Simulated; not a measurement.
# BrCl5Cs2V2, a composed functional: a self-consistent calculation at fixed positions

Program: an electronic-structure code (development build), plane waves with its own PAW datasets. The cell is a crystal's, with a point defect. It was generated, and needn't be a real material.

## Input

Lengths are in Å, energies in eV and positions fractional. Keys for the starting density, mixing and convergence are left out.

```yaml
crystal:
  lattice:
    - [3.591361, 6.057854, -0.025271]
    - [-3.672815, 6.104882, -0.01435]
    - [-0.0091, -0.019062, 5.936011]
  atoms:
    - { symbol: Br, position: [0.143978, 0.170963, 0.253348] }
    - { symbol: Cl, position: [0.844945, 0.321374, 0.763511] }
    - { symbol: Cl, position: [0.6737, 0.177805, 0.242736] }
    - { symbol: Cl, position: [0.834038, 0.841462, 0.735528] }
    - { symbol: Cl, position: [0.154981, 0.67729, 0.24055] }
    - { symbol: Cl, position: [0.315215, 0.832235, 0.752223] }
    - { symbol: Cs, position: [0.333311, 0.338144, 0.734621] }
    - { symbol: Cs, position: [0.656318, 0.673587, 0.236867] }
    - { symbol: V, position: [0.996839, 0.001196, 0.998085] }
    - { symbol: V, position: [0.008942, 0.996009, 0.495974] }
kpoints:
  mp_grid: { grid: [3, 3, 3], shift: [0.5, 0.5, 0.0] }
magnetization:
  spin_polarized: false
scf:
  occupations: { method: fermi_dirac }
  lower_state_search: "off"
hamiltonian:
  pseudopotentials: { kind: paw }
  xc: { exchange: r2scan, correlation: pbe }
basis:
  ecutwfc: 500
```

## Result

- Free energy: -25430.6816 eV per cell, -2543.0682 eV per atom (its zero depends on the PAW datasets)
- Energy extrapolated to zero smearing: -25430.4339 eV per cell
- Valence electrons: 86
- k-points at the start of the run: 14
- Spin: not polarised

Electrons near each atom are the smooth valence density's integral over a sphere (radii in Å: Br 1.40, Cl 1.28, Cs 1.40, V 1.40). The spheres may overlap, only waves up to 11 Å⁻¹ are summed, and the values aren't ionic charges.

| Atom | Electrons |
|---|---|
| Br 1 | 6.32 |
| Cl 2 | 6.30 |
| Cl 3 | 6.29 |
| Cl 4 | 6.30 |
| Cl 5 | 6.30 |
| Cl 6 | 6.32 |
| Cs 7 | 6.70 |
| Cs 8 | 6.70 |
| V 9 | 12.10 |
| V 10 | 12.09 |

Long-wave Fourier components of the smooth valence density, as its integral over the cell times exp(-iG·r), in electrons:

| h k l | d, Å | Re | Im |
|---|---|---|---|
| 0 1 0 | 6.273 | 22.6 | 0.24 |
| 1 0 0 | 6.200 | 23.9 | -0.11 |
| 1 1 0 | 6.081 | 24.6 | -0.02 |
| 0 0 1 | 5.936 | 0.47 | 0.10 |
| 0 1 -1 | 4.313 | -1.05 | -0.52 |
| 0 1 1 | 4.310 | 0.21 | 0.29 |
| 1 0 -1 | 4.301 | -1.31 | 1.31 |
| 1 0 1 | 4.275 | 1.32 | 1.63 |
| 1 1 -1 | 4.261 | 1.47 | -0.14 |
| 1 1 1 | 4.234 | 0.21 | -1.16 |
| 1 -1 0 | 3.632 | 17.5 | 0.34 |
| 1 2 0 | 3.560 | 18.3 | -0.58 |
| 2 1 0 | 3.520 | 18.4 | -1.32 |
| 0 2 0 | 3.136 | 1.78 | 1.54 |

This state isn't known to be the ground state.
